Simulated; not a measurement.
# Cs2Au2Te2, r2SCAN: a self-consistent calculation at fixed positions

Program: an electronic-structure code (development build), plane waves with its own PAW datasets. The cell is a slab in vacuum. It was generated, and needn't be a real material.

## Input

Lengths are in Å, energies in eV and positions fractional. Keys for the starting density, mixing and convergence are left out.

```yaml
crystal:
  lattice:
    - [5.853141, 0.0, 0.0]
    - [0.200047, -8.948721, 0.0]
    - [0.0, 0.0, 20.57964064]
  atoms:
    - { symbol: Cs, position: [0.249267, 0.60161, 0.4615801] }
    - { symbol: Cs, position: [0.731196, 0.979923, 0.58697044] }
    - { symbol: Au, position: [0.999796, 0.961118, 0.41555074] }
    - { symbol: Au, position: [0.489986, 0.957444, 0.41302956] }
    - { symbol: Te, position: [0.242374, 0.151065, 0.47266193] }
    - { symbol: Te, position: [0.7374, 0.428654, 0.57264144] }
kpoints:
  mp_grid: { grid: [3, 2, 1], shift: [0.5, 0.5, 0.0] }
magnetization:
  spin_polarized: false
scf:
  occupations: { method: fermi_dirac, width: 0.0181 }
  lower_state_search: "off"
hamiltonian:
  pseudopotentials: { kind: paw }
  xc: r2scan
efield:
  axis: 3
  dipole_correction: true
basis:
  ecutwfc: 500
```

## Result

- Free energy: -51688.8932 eV per cell, -8614.8155 eV per atom (its zero depends on the PAW datasets)
- Energy extrapolated to zero smearing: -51688.8931 eV per cell
- Valence electrons: 88
- k-points at the start of the run: 3
- Spin: not polarised

Electrons near each atom are the smooth valence density's integral over a sphere (radii in Å: Cs 1.40, Au 1.40, Te 1.40). The spheres may overlap, only waves up to 11 Å⁻¹ are summed, and the values aren't ionic charges.

| Atom | Electrons |
|---|---|
| Cs 1 | 6.67 |
| Cs 2 | 6.67 |
| Au 3 | 17.81 |
| Au 4 | 17.80 |
| Te 5 | 14.12 |
| Te 6 | 13.96 |

Long-wave Fourier components of the smooth valence density, as its integral over the cell times exp(-iG·r), in electrons:

| h k l | d, Å | Re | Im |
|---|---|---|---|
| 0 0 1 | 20.580 | -78.0 | -12.6 |
| 0 0 2 | 10.290 | 51.7 | 21.6 |
| 0 1 0 | 8.949 | 31.1 | -4.29 |
| 0 1 1 | 8.207 | -20.3 | -15.1 |
| 0 1 -1 | 8.207 | -32.3 | 24.9 |
| 0 0 3 | 6.860 | -18.6 | -24.9 |
| 0 1 2 | 6.752 | 4.05 | 27.4 |
| 0 1 -2 | 6.752 | 23.8 | -40.3 |
| 1 0 0 | 5.852 | -1.13 | -0.78 |
| 1 0 1 | 5.629 | -12.7 | 1.78 |
| 1 0 -1 | 5.629 | 14.3 | 3.32 |
| 0 1 3 | 5.444 | 11.4 | -29.7 |
| 0 1 -3 | 5.444 | -9.23 | 46.0 |
| 0 0 4 | 5.145 | -10.7 | 22.3 |

This state isn't known to be the ground state.
